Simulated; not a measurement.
# Dy2Sb4Ag2, PBE: a self-consistent calculation at fixed positions

Program: an electronic-structure code (development build), plane waves with its own PAW datasets. The cell matches entry 1509300 of the Crystallography Open Database, at 1.029 times its volume per atom.

## Input

Lengths are in Å, energies in eV and positions fractional. Keys for the starting density, mixing and convergence are left out.

```yaml
crystal:
  lattice:
    - [4.306421, 0.0, 0.0]
    - [0.0, 4.306421, 0.0]
    - [0.0, 0.0, 10.554548]
  atoms:
    - { symbol: Dy, position: [0.25, 0.25, 0.2651] }
    - { symbol: Dy, position: [0.75, 0.75, 0.7349] }
    - { symbol: Sb, position: [0.25, 0.25, 0.8148] }
    - { symbol: Sb, position: [0.75, 0.75, 0.1852] }
    - { symbol: Ag, position: [0.75, 0.25, 0.0] }
    - { symbol: Ag, position: [0.25, 0.75, 0.0] }
    - { symbol: Sb, position: [0.75, 0.25, 0.5] }
    - { symbol: Sb, position: [0.25, 0.75, 0.5] }
kpoints:
  mp_grid: { grid: [4, 4, 2], shift: [0.5, 0.5, 0.0] }
magnetization:
  spin_polarized: false
scf:
  occupations: { method: fermi_dirac, width: 0.0215 }
  lower_state_search: "off"
hamiltonian:
  pseudopotentials: { kind: paw }
  xc: pbe
basis:
  ecutwfc: 420
```

## Result

- Free energy: -62326.6324 eV per cell, -7790.8290 eV per atom (its zero depends on the PAW datasets)
- Energy extrapolated to zero smearing: -62326.5546 eV per cell
- Valence electrons: 138
- k-points at the start of the run: 6
- Spin: not polarised

Electrons near each atom are the smooth valence density's integral over a sphere (radii in Å: Dy 1.40, Sb 1.40, Ag 1.40). The spheres may overlap, only waves up to 11 Å⁻¹ are summed, and the values aren't ionic charges.

| Atom | Electrons |
|---|---|
| Dy 1 | 17.90 |
| Dy 2 | 17.90 |
| Sb 3 | 13.19 |
| Sb 4 | 13.19 |
| Ag 5 | 18.06 |
| Ag 6 | 18.06 |
| Sb 7 | 13.13 |
| Sb 8 | 13.13 |

Long-wave Fourier components of the smooth valence density, as its integral over the cell times exp(-iG·r), in electrons:

| h k l | d, Å | Re | Im |
|---|---|---|---|
| 0 0 1 | 10.555 | 15.8 | 0.00 |
| 0 0 2 | 5.277 | 7.60 | 0.00 |
| 0 1 1 | 3.987 | -9.86 | 0.00 |
| 0 1 -1 | 3.987 | 9.86 | 0.00 |
| 1 0 1 | 3.987 | -9.86 | 0.00 |
| 1 0 -1 | 3.987 | 9.86 | 0.00 |
| 0 0 3 | 3.518 | -2.87 | 0.00 |
| 0 1 2 | 3.337 | 19.2 | 0.00 |
| 0 1 -2 | 3.337 | -19.2 | 0.00 |
| 1 0 2 | 3.337 | 19.2 | 0.00 |
| 1 0 -2 | 3.337 | -19.2 | 0.00 |
| 1 1 0 | 3.045 | 0.09 | 0.00 |
| 1 -1 0 | 3.045 | -0.09 | 0.00 |
| 1 1 1 | 2.926 | 2.90 | 0.00 |

A later search on this cell and these settings reached a state 3.4 meV per atom lower, so the state above isn't the ground state.
